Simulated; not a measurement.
# ThPd2Si2, PBE: a self-consistent calculation at fixed positions

Program: an electronic-structure code (development build), plane waves with its own PAW datasets. The cell is a known structure type with other elements put in, then strained and with its atoms displaced. It was generated, and needn't be a real material.

## Input

Lengths are in Å, energies in eV and positions fractional. Keys for the starting density, mixing and convergence are left out.

```yaml
crystal:
  lattice:
    - [0.032309, 4.328714, -0.032193]
    - [4.385798, 0.032309, -0.028187]
    - [2.243029, 2.219315, -5.047098]
  atoms:
    - { symbol: Th, position: [0.016269, 0.023556, 0.989775] }
    - { symbol: Pd, position: [0.772266, 0.267679, 0.503825] }
    - { symbol: Pd, position: [0.265731, 0.772557, 0.477754] }
    - { symbol: Si, position: [0.359859, 0.353734, 0.249001] }
    - { symbol: Si, position: [0.651993, 0.652949, 0.734078] }
kpoints:
  mp_grid: { grid: [5, 5, 4], shift: [0.0, 0.5, 0.0] }
magnetization:
  spin_polarized: false
scf:
  occupations: { method: fermi_dirac }
  lower_state_search: "off"
hamiltonian:
  pseudopotentials: { kind: paw }
  xc: pbe
basis:
  ecutwfc: 420
```

## Result

- Free energy: -28455.3195 eV per cell, -5691.0639 eV per atom (its zero depends on the PAW datasets)
- Energy extrapolated to zero smearing: -28455.2846 eV per cell
- Valence electrons: 56
- k-points at the start of the run: 51
- Spin: not polarised

Electrons near each atom are the smooth valence density's integral over a sphere (radii in Å: Th 1.40, Pd 1.40, Si 1.40). The spheres may overlap, only waves up to 11 Å⁻¹ are summed, and the values aren't ionic charges.

| Atom | Electrons |
|---|---|
| Th 1 | 8.42 |
| Pd 2 | 17.51 |
| Pd 3 | 17.51 |
| Si 4 | 3.57 |
| Si 5 | 3.50 |

Long-wave Fourier components of the smooth valence density, as its integral over the cell times exp(-iG·r), in electrons:

| h k l | d, Å | Re | Im |
|---|---|---|---|
| 0 0 1 | 5.016 | -22.9 | -1.28 |
| 0 1 1 | 4.037 | 4.81 | -0.75 |
| 0 1 0 | 3.999 | 4.06 | -0.91 |
| 1 0 1 | 3.996 | 0.12 | -0.10 |
| 1 0 0 | 3.952 | 4.11 | -0.59 |
| 1 1 1 | 3.103 | -17.3 | 3.74 |
| 1 -1 0 | 3.058 | -17.6 | -0.03 |
| 0 1 2 | 2.676 | 0.68 | 0.05 |
| 1 0 2 | 2.666 | 7.64 | 0.12 |
| 1 1 2 | 2.663 | 23.6 | -3.03 |
| 0 1 -1 | 2.643 | 1.83 | -0.29 |
| 1 0 -1 | 2.627 | 5.02 | -0.77 |
| 1 1 0 | 2.616 | 22.2 | -5.69 |
| 1 -1 1 | 2.613 | 23.0 | 1.62 |

This state isn't known to be the ground state.
